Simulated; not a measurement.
# Mg6Er10, PBEsol: a self-consistent calculation at fixed positions

Program: an electronic-structure code (development build), plane waves with its own PAW datasets. The cell is a known structure type with other elements put in, then strained and with its atoms displaced. It was generated, and needn't be a real material.

## Input

Lengths are in Å, energies in eV and positions fractional. Keys for the starting density, mixing and convergence are left out.

```yaml
crystal:
  lattice:
    - [0.000693, -0.002258, 5.861313]
    - [5.615836, -5.628837, 2.933491]
    - [5.617971, 5.631665, -2.932159]
  atoms:
    - { symbol: Mg, position: [0.648913, 0.489008, 0.8228] }
    - { symbol: Mg, position: [0.135692, 0.19501, 0.503487] }
    - { symbol: Mg, position: [0.32048, 0.503434, 0.188476] }
    - { symbol: Mg, position: [0.841636, 0.812651, 0.4889] }
    - { symbol: Mg, position: [0.245556, 0.994557, 0.99717] }
    - { symbol: Mg, position: [0.780852, 0.001997, 0.015307] }
    - { symbol: Er, position: [0.229607, 0.862515, 0.293581] }
    - { symbol: Er, position: [0.08412, 0.708799, 0.863901] }
    - { symbol: Er, position: [0.784663, 0.111134, 0.696374] }
    - { symbol: Er, position: [0.901432, 0.29649, 0.130558] }
    - { symbol: Er, position: [0.278483, 0.309348, 0.874898] }
    - { symbol: Er, position: [0.410249, 0.861624, 0.70192] }
    - { symbol: Er, position: [0.726272, 0.705915, 0.149386] }
    - { symbol: Er, position: [0.601995, 0.131396, 0.328166] }
    - { symbol: Er, position: [0.756628, 0.489231, 0.508024] }
    - { symbol: Er, position: [0.258425, 0.498546, 0.498416] }
kpoints:
  mp_grid: { grid: [4, 3, 3], shift: [0.0, 0.0, 0.0] }
magnetization:
  spin_polarized: false
scf:
  occupations: { method: fermi_dirac, width: 0.0348 }
  lower_state_search: "off"
hamiltonian:
  pseudopotentials: { kind: paw }
  xc: pbesol
basis:
  ecutwfc: 420
```

## Result

- Free energy: -131191.1340 eV per cell, -8199.4459 eV per atom (its zero depends on the PAW datasets)
- Energy extrapolated to zero smearing: -131190.5714 eV per cell
- Valence electrons: 280
- k-points at the start of the run: 19
- Spin: not polarised

Electrons near each atom are the smooth valence density's integral over a sphere (radii in Å: Mg 1.40, Er 1.40). The spheres may overlap, only waves up to 11 Å⁻¹ are summed, and the values aren't ionic charges.

| Atom | Electrons |
|---|---|
| Mg 1 | 9.16 |
| Mg 2 | 9.21 |
| Mg 3 | 9.19 |
| Mg 4 | 9.25 |
| Mg 5 | 9.29 |
| Mg 6 | 9.30 |
| Er 7 | 20.15 |
| Er 8 | 20.15 |
| Er 9 | 20.16 |
| Er 10 | 20.14 |
| Er 11 | 20.11 |
| Er 12 | 20.10 |
| Er 13 | 20.14 |
| Er 14 | 20.15 |
| Er 15 | 20.27 |
| Er 16 | 20.28 |

Long-wave Fourier components of the smooth valence density, as its integral over the cell times exp(-iG·r), in electrons:

| h k l | d, Å | Re | Im |
|---|---|---|---|
| 0 0 1 | 7.954 | -7.41 | -1.09 |
| 0 1 0 | 7.950 | -2.25 | 1.84 |
| 0 1 -1 | 5.629 | 8.40 | 1.53 |
| 0 1 1 | 5.617 | 10.2 | 2.47 |
| 1 1 -1 | 5.201 | 3.03 | -3.54 |
| 1 0 0 | 5.197 | 4.22 | 2.18 |
| 1 1 0 | 5.197 | 8.12 | 4.21 |
| 1 0 -1 | 5.196 | 0.53 | -4.10 |
| 0 0 2 | 3.977 | -4.71 | 2.30 |
| 0 2 0 | 3.975 | -5.75 | 7.70 |
| 1 1 -2 | 3.820 | 24.4 | 4.13 |
| 1 2 -1 | 3.819 | -6.88 | -4.04 |
| 1 0 1 | 3.818 | 25.5 | -5.32 |
| 1 -1 0 | 3.816 | -20.1 | 5.87 |

This state isn't known to be the ground state.
